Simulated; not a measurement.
# YO6Sr2, a composed functional: a self-consistent calculation at fixed positions

Program: an electronic-structure code (development build), plane waves with its own PAW datasets. The cell is a crystal's, with a point defect. It was generated, and needn't be a real material.

## Input

Lengths are in Å, energies in eV and positions fractional. Keys for the starting density, mixing and convergence are left out.

```yaml
crystal:
  lattice:
    - [0.008868, 4.043261, 3.98208]
    - [4.029677, -0.002822, 3.993771]
    - [4.051411, 4.076686, -0.024557]
  atoms:
    - { symbol: "Y", position: [0.032015, 0.027259, 0.926741] }
    - { symbol: O, position: [0.747827, 0.254591, 0.257911] }
    - { symbol: O, position: [0.281877, 0.726185, 0.255476] }
    - { symbol: O, position: [0.290944, 0.66451, 0.741117] }
    - { symbol: O, position: [0.677772, 0.232174, 0.777519] }
    - { symbol: O, position: [0.285412, 0.29296, 0.744568] }
    - { symbol: O, position: [0.732777, 0.754377, 0.24198] }
    - { symbol: Sr, position: [0.285023, 0.226114, 0.212125] }
    - { symbol: Sr, position: [0.820248, 0.730553, 0.705515] }
kpoints:
  mp_grid: { grid: [4, 4, 4], shift: [0.5, 0.5, 0.0] }
magnetization:
  spin_polarized: false
scf:
  occupations: { method: fermi_dirac }
  lower_state_search: "off"
hamiltonian:
  pseudopotentials: { kind: paw }
  xc: { exchange: r2scan, correlation: pbesol }
basis:
  ecutwfc: 500
```

## Result

- Free energy: -14405.9673 eV per cell, -1600.6630 eV per atom (its zero depends on the PAW datasets)
- Energy extrapolated to zero smearing: -14405.7956 eV per cell
- Valence electrons: 67
- k-points at the start of the run: 32
- Spin: not polarised

Electrons near each atom are the smooth valence density's integral over a sphere (radii in Å: Y 1.40, O 0.95, Sr 1.40). The spheres may overlap, only waves up to 11 Å⁻¹ are summed, and the values aren't ionic charges.

| Atom | Electrons |
|---|---|
| Y 1 | 9.24 |
| O 2 | 5.44 |
| O 3 | 5.44 |
| O 4 | 5.45 |
| O 5 | 5.52 |
| O 6 | 5.49 |
| O 7 | 5.43 |
| Sr 8 | 8.07 |
| Sr 9 | 8.00 |

Long-wave Fourier components of the smooth valence density, as its integral over the cell times exp(-iG·r), in electrons:

| h k l | d, Å | Re | Im |
|---|---|---|---|
| 0 0 1 | 4.687 | 6.93 | 3.02 |
| 0 1 0 | 4.653 | 3.29 | -1.84 |
| 1 1 1 | 4.649 | -1.63 | 0.39 |
| 1 0 0 | 4.636 | 2.20 | -2.05 |
| 1 0 1 | 4.061 | 4.83 | 1.07 |
| 0 1 1 | 4.036 | 6.33 | -6.10 |
| 1 1 0 | 4.000 | 4.52 | 5.76 |
| 1 1 2 | 2.874 | 4.02 | 2.88 |
| 0 1 -1 | 2.863 | 4.16 | -2.40 |
| 1 -1 0 | 2.852 | 5.72 | -0.35 |
| 1 0 -1 | 2.846 | 2.15 | -4.28 |
| 2 1 1 | 2.837 | 6.94 | -3.07 |
| 1 2 1 | 2.837 | 6.70 | 3.16 |
| 1 0 2 | 2.456 | 5.52 | 2.48 |

This state isn't known to be the ground state.
